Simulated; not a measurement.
# Ag12B4O12, a composed functional: a self-consistent calculation at fixed positions

Program: an electronic-structure code (development build), plane waves with its own PAW datasets. The cell is strained, with displaced atoms. It was generated, and needn't be a real material.

## Input

Lengths are in Å, energies in eV and positions fractional. Keys for the starting density, mixing and convergence are left out.

```yaml
crystal:
  lattice:
    - [9.570321, -0.14514, -3.123913]
    - [0.219676, 0.237674, 6.889312]
    - [0.051799, -5.847302, 0.947866]
  atoms:
    - { symbol: Ag, position: [0.997648, 0.259315, 0.503375] }
    - { symbol: Ag, position: [0.506077, 0.2538, 0.993251] }
    - { symbol: Ag, position: [0.500213, 0.74779, 0.995571] }
    - { symbol: Ag, position: [0.992827, 0.755463, 0.51147] }
    - { symbol: Ag, position: [0.744952, 0.014892, 0.242032] }
    - { symbol: Ag, position: [0.255119, 0.003641, 0.744621] }
    - { symbol: Ag, position: [0.250278, 0.491117, 0.76011] }
    - { symbol: Ag, position: [0.750662, 0.506252, 0.249096] }
    - { symbol: Ag, position: [0.237563, 0.253257, 0.249902] }
    - { symbol: Ag, position: [0.748067, 0.237768, 0.746793] }
    - { symbol: Ag, position: [0.747007, 0.757394, 0.755797] }
    - { symbol: Ag, position: [0.240682, 0.754981, 0.230583] }
    - { symbol: B, position: [0.998953, 0.997088, 0.001715] }
    - { symbol: B, position: [0.497379, 0.015041, 0.503326] }
    - { symbol: B, position: [0.503116, 0.500547, 0.507703] }
    - { symbol: B, position: [0.003708, 0.502171, 0.99362] }
    - { symbol: O, position: [0.353298, 0.433819, 0.500247] }
    - { symbol: O, position: [0.859439, 0.432277, 0.001191] }
    - { symbol: O, position: [0.862958, 0.92058, 0.996397] }
    - { symbol: O, position: [0.35809, 0.92381, 0.504794] }
    - { symbol: O, position: [0.568592, 0.995733, 0.700552] }
    - { symbol: O, position: [0.066025, 0.985615, 0.206032] }
    - { symbol: O, position: [0.066819, 0.500414, 0.201981] }
    - { symbol: O, position: [0.569423, 0.490449, 0.726092] }
    - { symbol: O, position: [0.067269, 0.074162, 0.787902] }
    - { symbol: O, position: [0.573277, 0.067836, 0.303517] }
    - { symbol: O, position: [0.569682, 0.57305, 0.282769] }
    - { symbol: O, position: [0.066169, 0.571154, 0.789126] }
kpoints:
  mp_grid: { grid: [2, 3, 3], shift: [0.5, 0.5, 0.0] }
magnetization:
  spin_polarized: false
scf:
  occupations: { method: fermi_dirac, width: 0.0374 }
  lower_state_search: "off"
hamiltonian:
  pseudopotentials: { kind: paw }
  xc: { exchange: { rpbe: 0.53, b88: 0.47 }, correlation: pbe }
total_charge: 2
basis:
  ecutwfc: 420
```

## Result

- Free energy: -98705.5900 eV per cell, -3525.1996 eV per atom (its zero depends on the PAW datasets)
- Energy extrapolated to zero smearing: -98705.5473 eV per cell
- Valence electrons: 310
- k-points at the start of the run: 9
- Spin: not polarised

Electrons near each atom are the smooth valence density's integral over a sphere (radii in Å: Ag 1.40, B 1.15, O 0.95). The spheres may overlap, only waves up to 11 Å⁻¹ are summed, and the values aren't ionic charges.

| Atom | Electrons |
|---|---|
| Ag 1 | 17.87 |
| Ag 2 | 17.91 |
| Ag 3 | 17.88 |
| Ag 4 | 17.87 |
| Ag 5 | 18.11 |
| Ag 6 | 18.06 |
| Ag 7 | 18.05 |
| Ag 8 | 18.08 |
| Ag 9 | 17.91 |
| Ag 10 | 17.93 |
| Ag 11 | 17.98 |
| Ag 12 | 17.89 |
| B 13 | 5.35 |
| B 14 | 5.38 |
| B 15 | 4.38 |
| B 16 | 5.36 |
| O 17 | 5.76 |
| O 18 | 5.79 |
| O 19 | 5.87 |
| O 20 | 5.83 |
| O 21 | 5.80 |
| O 22 | 5.78 |
| O 23 | 5.79 |
| O 24 | 5.74 |
| O 25 | 5.75 |
| O 26 | 5.84 |
| O 27 | 5.74 |
| O 28 | 5.83 |

Long-wave Fourier components of the smooth valence density, as its integral over the cell times exp(-iG·r), in electrons:

| h k l | d, Å | Re | Im |
|---|---|---|---|
| 1 0 0 | 9.665 | 1.36 | 2.07 |
| 0 1 0 | 6.570 | 0.87 | -1.25 |
| 1 -1 0 | 6.314 | -0.95 | 1.65 |
| 0 0 1 | 5.876 | 4.15 | 3.57 |
| 1 0 1 | 5.040 | -32.1 | 7.93 |
| 1 0 -1 | 5.002 | -32.6 | 13.1 |
| 1 1 0 | 4.841 | -1.18 | 2.10 |
| 2 0 0 | 4.832 | -31.8 | -16.1 |
| 0 1 1 | 4.676 | -2.17 | 5.28 |
| 1 -1 -1 | 4.567 | 1.41 | -1.28 |
| 2 -1 0 | 4.545 | 0.57 | -2.65 |
| 0 1 -1 | 4.134 | -3.11 | 1.40 |
| 1 -1 1 | 4.078 | -0.33 | 2.81 |
| 1 1 1 | 3.925 | 0.62 | -0.39 |

This state isn't known to be the ground state.
